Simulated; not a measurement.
# RhY2In8, PBE: a self-consistent calculation at fixed positions

Program: an electronic-structure code (development build), plane waves with its own PAW datasets. The cell is a known structure type with other elements put in, then strained and with its atoms displaced. It was generated, and needn't be a real material.

## Input

Lengths are in Å, energies in eV and positions fractional. Keys for the starting density, mixing and convergence are left out.

```yaml
crystal:
  lattice:
    - [4.755194, -0.05346, -0.151385]
    - [-0.05346, 4.567083, 0.044369]
    - [-0.397259, 0.116431, 12.367909]
  atoms:
    - { symbol: Rh, position: [0.995513, 0.016072, 0.995552] }
    - { symbol: "Y", position: [0.002878, 0.979258, 0.315179] }
    - { symbol: "Y", position: [0.998349, 0.990624, 0.685224] }
    - { symbol: In, position: [0.520134, 0.999134, 0.505749] }
    - { symbol: In, position: [0.035882, 0.508312, 0.504341] }
    - { symbol: In, position: [0.478387, 0.991794, 0.135408] }
    - { symbol: In, position: [0.017743, 0.503002, 0.119726] }
    - { symbol: In, position: [0.501025, 0.025384, 0.873485] }
    - { symbol: In, position: [0.028797, 0.483924, 0.879392] }
    - { symbol: In, position: [0.501186, 0.505082, 0.29718] }
    - { symbol: In, position: [0.514103, 0.495347, 0.712476] }
kpoints:
  mp_grid: { grid: [4, 4, 2], shift: [0.0, 0.5, 0.5] }
magnetization:
  spin_polarized: false
scf:
  occupations: { method: fermi_dirac }
  lower_state_search: "off"
hamiltonian:
  pseudopotentials: { kind: paw }
  xc: pbe
basis:
  ecutwfc: 420
```

## Result

- Free energy: -58887.0381 eV per cell, -5353.3671 eV per atom (its zero depends on the PAW datasets)
- Energy extrapolated to zero smearing: -58886.9606 eV per cell
- Valence electrons: 143
- k-points at the start of the run: 16
- Spin: not polarised

Electrons near each atom are the smooth valence density's integral over a sphere (radii in Å: Rh 1.40, Y 1.40, In 1.40). The spheres may overlap, only waves up to 11 Å⁻¹ are summed, and the values aren't ionic charges.

| Atom | Electrons |
|---|---|
| Rh 1 | 16.29 |
| Y 2 | 8.87 |
| Y 3 | 8.88 |
| In 4 | 11.45 |
| In 5 | 11.47 |
| In 6 | 11.48 |
| In 7 | 11.51 |
| In 8 | 11.50 |
| In 9 | 11.56 |
| In 10 | 11.49 |
| In 11 | 11.50 |

Long-wave Fourier components of the smooth valence density, as its integral over the cell times exp(-iG·r), in electrons:

| h k l | d, Å | Re | Im |
|---|---|---|---|
| 0 0 1 | 12.348 | 11.9 | 1.04 |
| 0 0 2 | 6.174 | 5.77 | 0.73 |
| 1 0 0 | 4.747 | 9.09 | -3.91 |
| 0 1 0 | 4.566 | 8.87 | -1.24 |
| 1 0 -1 | 4.528 | 15.6 | -2.26 |
| 1 0 1 | 4.339 | 12.3 | -1.30 |
| 0 1 1 | 4.308 | 15.1 | -3.92 |
| 0 1 -1 | 4.257 | 8.44 | -3.74 |
| 0 0 3 | 4.116 | -5.67 | 2.78 |
| 1 0 -2 | 3.884 | 21.9 | -0.95 |
| 0 1 2 | 3.703 | 19.0 | -2.09 |
| 1 0 2 | 3.653 | 20.8 | -1.51 |
| 0 1 -2 | 3.640 | 14.1 | -1.28 |
| 1 -1 0 | 3.328 | -9.22 | 3.18 |

This state isn't known to be the ground state.
